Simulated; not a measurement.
# Sm2Ag4Si3B, PBE: a self-consistent calculation at fixed positions

Program: an electronic-structure code (development build), plane waves with its own PAW datasets. The cell is a crystal's, with a point defect. It was generated, and needn't be a real material.

## Input

Lengths are in Å, energies in eV and positions fractional. Keys for the starting density, mixing and convergence are left out.

```yaml
crystal:
  lattice:
    - [0.135683, 8.180477, -0.00622]
    - [4.054158, 0.067841, -0.013583]
    - [2.078127, 2.082962, -5.248864]
  atoms:
    - { symbol: Sm, position: [0.980592, 0.99382, 0.998122] }
    - { symbol: Sm, position: [0.506493, 0.981149, 0.997018] }
    - { symbol: Ag, position: [0.364327, 0.213241, 0.50626] }
    - { symbol: Ag, position: [0.874412, 0.289862, 0.486602] }
    - { symbol: Ag, position: [0.113783, 0.798495, 0.489034] }
    - { symbol: Ag, position: [0.600758, 0.740453, 0.520472] }
    - { symbol: Si, position: [0.17771, 0.373619, 0.249154] }
    - { symbol: Si, position: [0.680705, 0.37483, 0.253764] }
    - { symbol: B, position: [0.292599, 0.59788, 0.773198] }
    - { symbol: Si, position: [0.81744, 0.623503, 0.768323] }
kpoints:
  mp_grid: { grid: [3, 5, 4], shift: [0.0, 0.5, 0.5] }
magnetization:
  spin_polarized: false
scf:
  occupations: { method: fermi_dirac }
  lower_state_search: "off"
hamiltonian:
  pseudopotentials: { kind: paw }
  xc: pbe
basis:
  ecutwfc: 420
```

## Result

- Free energy: -48906.2103 eV per cell, -4890.6210 eV per atom (its zero depends on the PAW datasets)
- Energy extrapolated to zero smearing: -48905.4217 eV per cell
- Valence electrons: 123
- k-points at the start of the run: 30
- Spin: not polarised

Electrons near each atom are the smooth valence density's integral over a sphere (radii in Å: Sm 1.40, Ag 1.40, Si 1.40, B 1.15). The spheres may overlap, only waves up to 11 Å⁻¹ are summed, and the values aren't ionic charges.

| Atom | Electrons |
|---|---|
| Sm 1 | 13.72 |
| Sm 2 | 13.68 |
| Ag 3 | 18.36 |
| Ag 4 | 18.54 |
| Ag 5 | 18.53 |
| Ag 6 | 18.39 |
| Si 7 | 3.75 |
| Si 8 | 3.68 |
| B 9 | 2.38 |
| Si 10 | 3.65 |

Long-wave Fourier components of the smooth valence density, as its integral over the cell times exp(-iG·r), in electrons:

| h k l | d, Å | Re | Im |
|---|---|---|---|
| 1 0 0 | 7.614 | 0.53 | 0.89 |
| 1 0 1 | 5.316 | -0.67 | 0.23 |
| 0 0 1 | 5.240 | -39.4 | 0.25 |
| 2 0 1 | 3.811 | 12.3 | 1.43 |
| 2 0 0 | 3.807 | 20.0 | 1.85 |
| 0 1 1 | 3.788 | 10.9 | 2.08 |
| 0 1 0 | 3.771 | 18.8 | 1.56 |
| 1 0 -1 | 3.729 | 0.38 | 6.54 |
| 1 1 1 | 3.629 | 0.94 | 7.66 |
| 1 -1 0 | 3.530 | -0.46 | -3.83 |
| 1 1 0 | 3.247 | -1.03 | -8.21 |
| 1 -1 -1 | 3.196 | 1.97 | 5.78 |
| 2 1 1 | 2.927 | -27.7 | -0.43 |
| 2 -1 0 | 2.831 | -26.6 | -9.82 |

This state isn't known to be the ground state.
